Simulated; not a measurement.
# Cd3Mg, PBE with spin-orbit coupling: a self-consistent calculation at fixed positions

Program: an electronic-structure code (development build), plane waves with its own PAW datasets. The cell is a known structure type with other elements put in, then strained and with its atoms displaced. It was generated, and needn't be a real material.

## Input

Lengths are in Å, energies in eV and positions fractional. Keys for the starting density, mixing and convergence are left out.

```yaml
crystal:
  lattice:
    - [-0.001634, 3.450215, 3.512625]
    - [3.589747, 0.017956, 3.493035]
    - [3.592832, 3.433711, 0.014871]
  atoms:
    - { symbol: Cd, position: [0.29412, 0.245686, 0.248017] }
    - { symbol: Cd, position: [0.771582, 0.749312, 0.793099] }
    - { symbol: Cd, position: [0.970629, 0.02549, 0.046007] }
    - { symbol: Mg, position: [0.433182, 0.504036, 0.552597] }
kpoints:
  mp_grid: { grid: [5, 5, 5], shift: [0.0, 0.0, 0.5] }
magnetization:
  noncollinear: true
  spin_orbit: true
scf:
  occupations: { method: fermi_dirac }
hamiltonian:
  pseudopotentials: { kind: paw_fr }
  xc: pbe
basis:
  ecutwfc: 420
```

## Result

- Free energy: -26695.0597 eV per cell, -6673.7649 eV per atom (its zero depends on the PAW datasets)
- Energy extrapolated to zero smearing: -26695.0357 eV per cell
- Valence electrons: 70
- k-points at the start of the run: 63
- Spin: spinor wavefunctions, with every site's spin moment under 0.01 μB

Electrons near each atom are the smooth valence density's integral over a sphere (radii in Å: Cd 1.40, Mg 1.40). The spheres may overlap, only waves up to 11 Å⁻¹ are summed, and the values aren't ionic charges.

| Atom | Electrons |
|---|---|
| Cd 1 | 18.78 |
| Cd 2 | 18.78 |
| Cd 3 | 18.76 |
| Mg 4 | 8.90 |

Long-wave Fourier components of the smooth valence density, as its integral over the cell times exp(-iG·r), in electrons:

| h k l | d, Å | Re | Im |
|---|---|---|---|
| 1 0 0 | 4.062 | 6.14 | 0.10 |
| 1 1 1 | 4.060 | 4.89 | -3.86 |
| 0 0 1 | 4.036 | 12.1 | -2.49 |
| 0 1 0 | 4.031 | 8.02 | -2.31 |
| 0 1 1 | 3.592 | -8.80 | -5.83 |
| 1 1 0 | 3.495 | -7.25 | 8.89 |
| 1 0 1 | 3.433 | -5.56 | 8.78 |
| 1 0 -1 | 2.507 | 37.8 | 7.97 |
| 1 2 1 | 2.503 | 39.2 | -11.5 |
| 1 1 2 | 2.482 | 36.4 | -17.6 |
| 1 -1 0 | 2.481 | 39.1 | 1.61 |
| 2 1 1 | 2.461 | 37.0 | -9.45 |
| 0 1 -1 | 2.437 | 39.7 | 6.63 |
| 1 -1 -1 | 2.154 | 8.26 | 1.34 |

This state isn't known to be the ground state.
